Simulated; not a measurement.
# In2Pt6La2, PBE: a self-consistent calculation at fixed positions

Program: an electronic-structure code (development build), plane waves with its own PAW datasets. The cell is a known structure type with other elements put in, then strained and with its atoms displaced. It was generated, and needn't be a real material.

## Input

Lengths are in Å, energies in eV and positions fractional. Keys for the starting density, mixing and convergence are left out.

```yaml
crystal:
  lattice:
    - [3.21216, 1.831372, 5.17171]
    - [-3.219133, 1.832527, 5.175613]
    - [-0.002486, -3.712502, 5.191034]
  atoms:
    - { symbol: In, position: [0.011724, 0.990712, 0.974953] }
    - { symbol: In, position: [0.50662, 0.499014, 0.484693] }
    - { symbol: Pt, position: [0.812795, 0.65162, 0.283573] }
    - { symbol: Pt, position: [0.240179, 0.814273, 0.696426] }
    - { symbol: Pt, position: [0.686286, 0.243534, 0.807232] }
    - { symbol: Pt, position: [0.190043, 0.299393, 0.743692] }
    - { symbol: Pt, position: [0.709284, 0.193537, 0.328846] }
    - { symbol: Pt, position: [0.290785, 0.743735, 0.199323] }
    - { symbol: La, position: [0.261645, 0.249332, 0.243901] }
    - { symbol: La, position: [0.760157, 0.734802, 0.755348] }
kpoints:
  mp_grid: { grid: [4, 4, 4], shift: [0.0, 0.5, 0.0] }
magnetization:
  spin_polarized: false
scf:
  occupations: { method: fermi_dirac }
  lower_state_search: "off"
hamiltonian:
  pseudopotentials: { kind: paw }
  xc: pbe
basis:
  ecutwfc: 420
```

## Result

- Free energy: -98825.2065 eV per cell, -9882.5207 eV per atom (its zero depends on the PAW datasets)
- Energy extrapolated to zero smearing: -98825.1497 eV per cell
- Valence electrons: 156
- k-points at the start of the run: 32
- Spin: not polarised

Electrons near each atom are the smooth valence density's integral over a sphere (radii in Å: In 1.40, Pt 1.40, La 1.40). The spheres may overlap, only waves up to 11 Å⁻¹ are summed, and the values aren't ionic charges.

| Atom | Electrons |
|---|---|
| In 1 | 13.35 |
| In 2 | 13.57 |
| Pt 3 | 17.48 |
| Pt 4 | 17.56 |
| Pt 5 | 17.39 |
| Pt 6 | 17.41 |
| Pt 7 | 17.39 |
| Pt 8 | 17.40 |
| La 9 | 8.37 |
| La 10 | 8.30 |

Long-wave Fourier components of the smooth valence density, as its integral over the cell times exp(-iG·r), in electrons:

| h k l | d, Å | Re | Im |
|---|---|---|---|
| 0 1 0 | 5.235 | -2.88 | -1.86 |
| 0 0 1 | 5.232 | -5.43 | 1.71 |
| 1 0 0 | 5.230 | -1.34 | -1.62 |
| 1 1 1 | 5.179 | 3.67 | 1.08 |
| 0 1 1 | 4.532 | 31.5 | 7.81 |
| 1 0 1 | 4.528 | 29.7 | 0.62 |
| 1 1 0 | 4.500 | 30.2 | 2.04 |
| 1 -1 0 | 3.216 | -4.02 | -9.77 |
| 0 1 -1 | 3.205 | 0.46 | -6.12 |
| 1 0 -1 | 3.204 | 0.69 | -8.43 |
| 1 1 2 | 3.191 | 3.78 | 1.89 |
| 1 2 1 | 3.182 | 5.91 | 0.33 |
| 2 1 1 | 3.179 | 4.39 | 0.12 |
| 1 -1 -1 | 2.740 | 3.17 | -1.91 |

This state isn't known to be the ground state.
